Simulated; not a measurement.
# S2Pr2I2, BLYP: a self-consistent calculation at fixed positions

Program: an electronic-structure code (development build), plane waves with its own PAW datasets. The cell is a known structure type with other elements put in, at an estimated volume. It was generated, and needn't be a real material.

## Input

Lengths are in Å, energies in eV and positions fractional. Keys for the starting density, mixing and convergence are left out.

```yaml
crystal:
  lattice:
    - [4.617592, 0.0, 0.0]
    - [0.0, 4.617592, 0.0]
    - [0.0, 0.0, 8.078481]
  atoms:
    - { symbol: S, position: [0.25, 0.25, 0.6485] }
    - { symbol: S, position: [0.75, 0.75, 0.3515] }
    - { symbol: Pr, position: [0.25, 0.25, 0.231] }
    - { symbol: Pr, position: [0.75, 0.75, 0.769] }
    - { symbol: I, position: [0.75, 0.25, 0.0] }
    - { symbol: I, position: [0.25, 0.75, 0.0] }
kpoints:
  mp_grid: { grid: [4, 4, 3], shift: [0.5, 0.5, 0.5] }
magnetization:
  spin_polarized: false
scf:
  occupations: { method: fermi_dirac, width: 0.0202 }
  lower_state_search: "off"
hamiltonian:
  pseudopotentials: { kind: paw }
  xc: blyp
basis:
  ecutwfc: 420
```

## Result

- Free energy: -30786.4035 eV per cell, -5131.0672 eV per atom (its zero depends on the PAW datasets)
- Energy extrapolated to zero smearing: -30786.3484 eV per cell
- Valence electrons: 72
- k-points at the start of the run: 6
- Spin: not polarised

Electrons near each atom are the smooth valence density's integral over a sphere (radii in Å: S 1.32, Pr 1.40, I 1.40). The spheres may overlap, only waves up to 11 Å⁻¹ are summed, and the values aren't ionic charges.

| Atom | Electrons |
|---|---|
| S 1 | 5.15 |
| S 2 | 5.15 |
| Pr 3 | 10.42 |
| Pr 4 | 10.42 |
| I 5 | 15.41 |
| I 6 | 15.41 |

Long-wave Fourier components of the smooth valence density, as its integral over the cell times exp(-iG·r), in electrons:

| h k l | d, Å | Re | Im |
|---|---|---|---|
| 0 0 1 | 8.079 | 27.3 | 0.00 |
| 0 0 2 | 4.039 | 7.61 | 0.00 |
| 0 1 1 | 4.009 | -9.02 | 0.00 |
| 0 1 -1 | 4.009 | 9.02 | 0.00 |
| 1 0 1 | 4.009 | -9.02 | 0.00 |
| 1 0 -1 | 4.009 | 9.02 | 0.00 |
| 1 1 0 | 3.265 | 3.11 | 0.00 |
| 1 -1 0 | 3.265 | -3.11 | 0.00 |
| 0 1 2 | 3.040 | -8.18 | 0.00 |
| 0 1 -2 | 3.040 | 8.18 | 0.00 |
| 1 0 2 | 3.040 | -8.18 | 0.00 |
| 1 0 -2 | 3.040 | 8.18 | 0.00 |
| 1 1 1 | 3.027 | 22.3 | 0.00 |
| 1 1 -1 | 3.027 | 22.3 | 0.00 |

A later search on this cell and these settings reached a state 5.0 meV per atom lower, so the state above isn't the ground state.
